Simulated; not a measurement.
# Ca4Au4Pb2P, a composed functional: a self-consistent calculation at fixed positions

Program: an electronic-structure code (development build), plane waves with its own PAW datasets. The cell is a crystal's, with a point defect. It was generated, and needn't be a real material.

## Input

Lengths are in Å, energies in eV and positions fractional. Keys for the starting density, mixing and convergence are left out.

```yaml
crystal:
  lattice:
    - [8.462111, 0.030809, 0.015865]
    - [0.030809, 8.036093, 0.088125]
    - [0.00755, 0.04194, 3.980586]
  atoms:
    - { symbol: Ca, position: [0.167997, 0.64656, 0.553449] }
    - { symbol: Ca, position: [0.331502, 0.1839, 0.493749] }
    - { symbol: Ca, position: [0.829853, 0.307009, 0.453062] }
    - { symbol: Ca, position: [0.691403, 0.806033, 0.524568] }
    - { symbol: Au, position: [0.656767, 0.140719, 0.004653] }
    - { symbol: Au, position: [0.862881, 0.601441, 0.079379] }
    - { symbol: Au, position: [0.385573, 0.890891, 0.031814] }
    - { symbol: Au, position: [0.141594, 0.405155, 0.981566] }
    - { symbol: Pb, position: [0.992248, 0.992734, 0.060915] }
    - { symbol: Pb, position: [0.48853, 0.508164, 0.969336] }
    - { symbol: P, position: [0.918182, 0.000922, 0.556169] }
kpoints:
  mp_grid: { grid: [2, 3, 5], shift: [0.5, 0.5, 0.0] }
magnetization:
  spin_polarized: false
scf:
  occupations: { method: fermi_dirac }
  lower_state_search: "off"
hamiltonian:
  pseudopotentials: { kind: paw }
  xc: { exchange: slater, correlation: lyp }
total_charge: 1
basis:
  ecutwfc: 420
```

## Result

- Free energy: -81743.5472 eV per cell, -7431.2316 eV per atom (its zero depends on the PAW datasets)
- Energy extrapolated to zero smearing: -81743.4596 eV per cell
- Valence electrons: 148
- k-points at the start of the run: 15
- Spin: not polarised

Electrons near each atom are the smooth valence density's integral over a sphere (radii in Å: Ca 1.40, Au 1.40, Pb 1.40, P 1.39). The spheres may overlap, only waves up to 11 Å⁻¹ are summed, and the values aren't ionic charges.

| Atom | Electrons |
|---|---|
| Ca 1 | 8.48 |
| Ca 2 | 8.35 |
| Ca 3 | 8.61 |
| Ca 4 | 8.55 |
| Au 5 | 17.78 |
| Au 6 | 17.79 |
| Au 7 | 17.69 |
| Au 8 | 17.83 |
| Pb 9 | 12.70 |
| Pb 10 | 11.93 |
| P 11 | 5.61 |

Long-wave Fourier components of the smooth valence density, as its integral over the cell times exp(-iG·r), in electrons:

| h k l | d, Å | Re | Im |
|---|---|---|---|
| 1 0 0 | 8.462 | 4.51 | 5.34 |
| 0 1 0 | 8.035 | -1.50 | -1.73 |
| 1 1 0 | 5.848 | -11.3 | 5.77 |
| 1 -1 0 | 5.805 | -14.5 | 5.62 |
| 2 0 0 | 4.231 | -4.37 | 7.42 |
| 0 2 0 | 4.017 | 14.5 | -3.22 |
| 0 0 1 | 3.980 | 44.0 | -8.18 |
| 2 1 0 | 3.755 | -11.7 | 12.5 |
| 2 -1 0 | 3.732 | 18.9 | 1.13 |
| 1 2 0 | 3.639 | 30.3 | -9.22 |
| 1 -2 0 | 3.619 | -14.1 | -5.84 |
| 1 0 1 | 3.607 | 2.50 | -6.20 |
| 0 1 1 | 3.597 | -2.02 | -3.81 |
| 1 0 -1 | 3.596 | -11.3 | 4.38 |

This state isn't known to be the ground state.
